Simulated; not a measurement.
# SnHgK2Se4, r2SCAN: a self-consistent calculation at fixed positions

Program: an electronic-structure code (development build), plane waves with its own PAW datasets. The cell is strained, with displaced atoms. It was generated, and needn't be a real material.

## Input

Lengths are in Å, energies in eV and positions fractional. Keys for the starting density, mixing and convergence are left out.

```yaml
crystal:
  lattice:
    - [-4.134432, 3.986147, 3.405846]
    - [4.126179, -3.966129, 3.373025]
    - [3.975546, 3.807243, -3.382606]
  atoms:
    - { symbol: Sn, position: [0.506397, 0.512889, 0.010772] }
    - { symbol: Hg, position: [0.000642, 0.986538, 0.993537] }
    - { symbol: K, position: [0.493495, 0.005877, 0.507948] }
    - { symbol: K, position: [0.006518, 0.509738, 0.505335] }
    - { symbol: Se, position: [0.568681, 0.558555, 0.656347] }
    - { symbol: Se, position: [0.430405, 0.084773, 0.998091] }
    - { symbol: Se, position: [0.902927, 0.905813, 0.344262] }
    - { symbol: Se, position: [0.110338, 0.442925, 0.001828] }
kpoints:
  mp_grid: { grid: [4, 4, 3], shift: [0.0, 0.5, 0.5] }
magnetization:
  spin_polarized: false
scf:
  occupations: { method: methfessel_paxton, width: 0.2156 }
  lower_state_search: "off"
hamiltonian:
  pseudopotentials: { kind: paw }
  xc: r2scan
basis:
  ecutwfc: 500
```

## Result

- Free energy: -44870.4473 eV per cell, -5608.8059 eV per atom (its zero depends on the PAW datasets)
- Energy extrapolated to zero smearing: -44870.4473 eV per cell
- Valence electrons: 116
- k-points at the start of the run: 24
- Spin: not polarised

Electrons near each atom are the smooth valence density's integral over a sphere (radii in Å: Sn 1.40, Hg 1.40, K 1.40, Se 1.40). The spheres may overlap, only waves up to 11 Å⁻¹ are summed, and the values aren't ionic charges.

| Atom | Electrons |
|---|---|
| Sn 1 | 12.42 |
| Hg 2 | 18.66 |
| K 3 | 7.83 |
| K 4 | 7.83 |
| Se 5 | 15.13 |
| Se 6 | 15.08 |
| Se 7 | 15.16 |
| Se 8 | 15.13 |

Long-wave Fourier components of the smooth valence density, as its integral over the cell times exp(-iG·r), in electrons:

| h k l | d, Å | Re | Im |
|---|---|---|---|
| 1 -1 0 | 5.729 | 27.5 | -1.81 |
| 0 0 1 | 5.504 | 26.6 | 0.57 |
| 1 0 -1 | 5.203 | 2.59 | -2.60 |
| 0 1 0 | 5.192 | 3.14 | 3.31 |
| 1 0 0 | 5.128 | 2.48 | -1.20 |
| 0 1 -1 | 5.099 | 3.01 | 1.62 |
| 1 -1 -1 | 4.048 | 8.43 | 1.13 |
| 1 -1 1 | 3.894 | 10.6 | -0.02 |
| 1 1 -1 | 3.389 | -12.4 | 0.24 |
| 2 -1 -1 | 3.222 | 7.87 | 28.7 |
| 1 -2 0 | 3.209 | 4.27 | -35.8 |
| 2 -1 0 | 3.164 | 7.53 | 33.8 |
| 1 -2 1 | 3.147 | 3.90 | -36.0 |
| 0 1 1 | 3.135 | 6.19 | -28.8 |

This state isn't known to be the ground state.
